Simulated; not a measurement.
# Rh4Nd2, PBE: a self-consistent calculation at fixed positions

Program: an electronic-structure code (development build), plane waves with its own PAW datasets. The cell is a known structure type with other elements put in, at an estimated volume. It was generated, and needn't be a real material.

## Input

Lengths are in Å, energies in eV and positions fractional. Keys for the starting density, mixing and convergence are left out.

```yaml
crystal:
  lattice:
    - [0.0, 3.83174, 3.83174]
    - [3.83174, 0.0, 3.83174]
    - [3.83174, 3.83174, 0.0]
  atoms:
    - { symbol: Rh, position: [0.625, 0.625, 0.625] }
    - { symbol: Rh, position: [0.125, 0.625, 0.625] }
    - { symbol: Rh, position: [0.625, 0.625, 0.125] }
    - { symbol: Rh, position: [0.625, 0.125, 0.625] }
    - { symbol: Nd, position: [0.0, 0.0, 0.0] }
    - { symbol: Nd, position: [0.25, 0.25, 0.25] }
kpoints:
  mp_grid: { grid: [4, 4, 4], shift: [0.0, 0.0, 0.0] }
magnetization:
  spin_polarized: false
scf:
  occupations: { method: fermi_dirac }
  lower_state_search: "off"
hamiltonian:
  pseudopotentials: { kind: paw }
  xc: pbe
basis:
  ecutwfc: 420
```

## Result

- Free energy: -40274.6826 eV per cell, -6712.4471 eV per atom (its zero depends on the PAW datasets)
- Energy extrapolated to zero smearing: -40274.1607 eV per cell
- Valence electrons: 96
- k-points at the start of the run: 8
- Spin: not polarised

Electrons near each atom are the smooth valence density's integral over a sphere (radii in Å: Rh 1.40, Nd 1.40). The spheres may overlap, only waves up to 11 Å⁻¹ are summed, and the values aren't ionic charges.

| Atom | Electrons |
|---|---|
| Rh 1 | 16.28 |
| Rh 2 | 16.28 |
| Rh 3 | 16.28 |
| Rh 4 | 16.28 |
| Nd 5 | 11.61 |
| Nd 6 | 11.61 |

Long-wave Fourier components of the smooth valence density, as the integral over the cell of the density times exp(-iG·r), in electrons:

| h k l | d, Å | Re | Im |
|---|---|---|---|
| 0 0 1 | 4.425 | -9.74 | 9.74 |
| 0 1 0 | 4.425 | -9.74 | 9.74 |
| 1 0 0 | 4.425 | -9.74 | 9.74 |
| 1 1 1 | 4.425 | -9.74 | -9.74 |
| 0 1 -1 | 2.709 | 11.2 | 0.00 |
| 1 0 -1 | 2.709 | 11.2 | 0.00 |
| 1 1 2 | 2.709 | 11.2 | 0.00 |
| 1 2 1 | 2.709 | 11.2 | 0.00 |
| 1 -1 0 | 2.709 | 11.2 | 0.00 |
| 2 1 1 | 2.709 | 11.2 | 0.00 |
| 0 1 2 | 2.311 | 15.9 | 15.9 |
| 0 2 1 | 2.311 | 15.9 | 15.9 |
| 1 0 2 | 2.311 | 15.9 | 15.9 |
| 1 -1 1 | 2.311 | 15.9 | -15.9 |

This state isn't known to be the ground state. Spin polarisation was switched off, and a magnetic state may lie much lower.
